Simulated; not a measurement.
# Ru4Sn2S10, PBE: a self-consistent calculation at fixed positions

Program: an electronic-structure code (development build), plane waves with its own PAW datasets. The cell is a known structure type with other elements put in, then strained and with its atoms displaced. It was generated, and needn't be a real material.

## Input

Lengths are in Å, energies in eV and positions fractional. Keys for the starting density, mixing and convergence are left out.

```yaml
crystal:
  lattice:
    - [7.443438, -0.001417, 0.118648]
    - [-0.002045, 10.349061, -0.0366]
    - [0.059952, -0.012813, 3.586535]
  atoms:
    - { symbol: Ru, position: [0.445646, 0.172477, 0.535729] }
    - { symbol: Ru, position: [0.572439, 0.827435, 0.487003] }
    - { symbol: Ru, position: [0.933318, 0.33397, 0.484553] }
    - { symbol: Ru, position: [0.050935, 0.674513, 0.550433] }
    - { symbol: Sn, position: [0.985872, 0.9895, 0.014629] }
    - { symbol: Sn, position: [0.504676, 0.497709, 0.996435] }
    - { symbol: S, position: [0.812011, 0.083311, 0.53203] }
    - { symbol: S, position: [0.170558, 0.921354, 0.483268] }
    - { symbol: S, position: [0.298573, 0.415888, 0.492911] }
    - { symbol: S, position: [0.686636, 0.567318, 0.5121] }
    - { symbol: S, position: [0.152272, 0.204092, 0.017837] }
    - { symbol: S, position: [0.842718, 0.793361, 0.988069] }
    - { symbol: S, position: [0.664334, 0.297914, 0.020571] }
    - { symbol: S, position: [0.347608, 0.700456, 0.010996] }
    - { symbol: S, position: [0.489149, 0.002522, 0.957577] }
    - { symbol: S, position: [0.011071, 0.516638, 0.992369] }
kpoints:
  mp_grid: { grid: [3, 2, 5], shift: [0.5, 0.5, 0.5] }
magnetization:
  spin_polarized: false
scf:
  occupations: { method: fermi_dirac }
  lower_state_search: "off"
hamiltonian:
  pseudopotentials: { kind: paw }
  xc: pbe
basis:
  ecutwfc: 420
```

## Result

- Free energy: -44576.0831 eV per cell, -2786.0052 eV per atom (its zero depends on the PAW datasets)
- Energy extrapolated to zero smearing: -44575.8108 eV per cell
- Valence electrons: 152
- k-points at the start of the run: 15
- Spin: not polarised

Electrons near each atom are the smooth valence density's integral over a sphere (radii in Å: Ru 1.40, Sn 1.40, S 1.32). The spheres may overlap, only waves up to 11 Å⁻¹ are summed, and the values aren't ionic charges.

| Atom | Electrons |
|---|---|
| Ru 1 | 14.77 |
| Ru 2 | 14.70 |
| Ru 3 | 14.71 |
| Ru 4 | 14.91 |
| Sn 5 | 12.77 |
| Sn 6 | 12.70 |
| S 7 | 5.40 |
| S 8 | 5.46 |
| S 9 | 5.32 |
| S 10 | 5.47 |
| S 11 | 5.20 |
| S 12 | 5.42 |
| S 13 | 5.31 |
| S 14 | 5.25 |
| S 15 | 5.28 |
| S 16 | 5.33 |

Long-wave Fourier components of the smooth valence density, as its integral over the cell times exp(-iG·r), in electrons:

| h k l | d, Å | Re | Im |
|---|---|---|---|
| 0 1 0 | 10.349 | -0.80 | 0.91 |
| 1 0 0 | 7.440 | 1.36 | 3.97 |
| 1 -1 0 | 6.042 | -0.03 | -2.05 |
| 1 1 0 | 6.040 | -1.28 | 3.09 |
| 0 2 0 | 5.174 | -2.94 | 1.70 |
| 1 -2 0 | 4.248 | 10.8 | -1.62 |
| 1 2 0 | 4.248 | -10.5 | 1.46 |
| 2 0 0 | 3.720 | 43.0 | 0.14 |
| 0 0 1 | 3.585 | -18.4 | 4.04 |
| 2 -1 0 | 3.501 | -18.9 | -0.60 |
| 2 1 0 | 3.501 | 19.4 | 2.65 |
| 0 3 0 | 3.450 | -0.30 | 0.32 |
| 0 1 -1 | 3.395 | 1.35 | 1.36 |
| 0 1 1 | 3.380 | -1.43 | 0.69 |

This state isn't known to be the ground state.
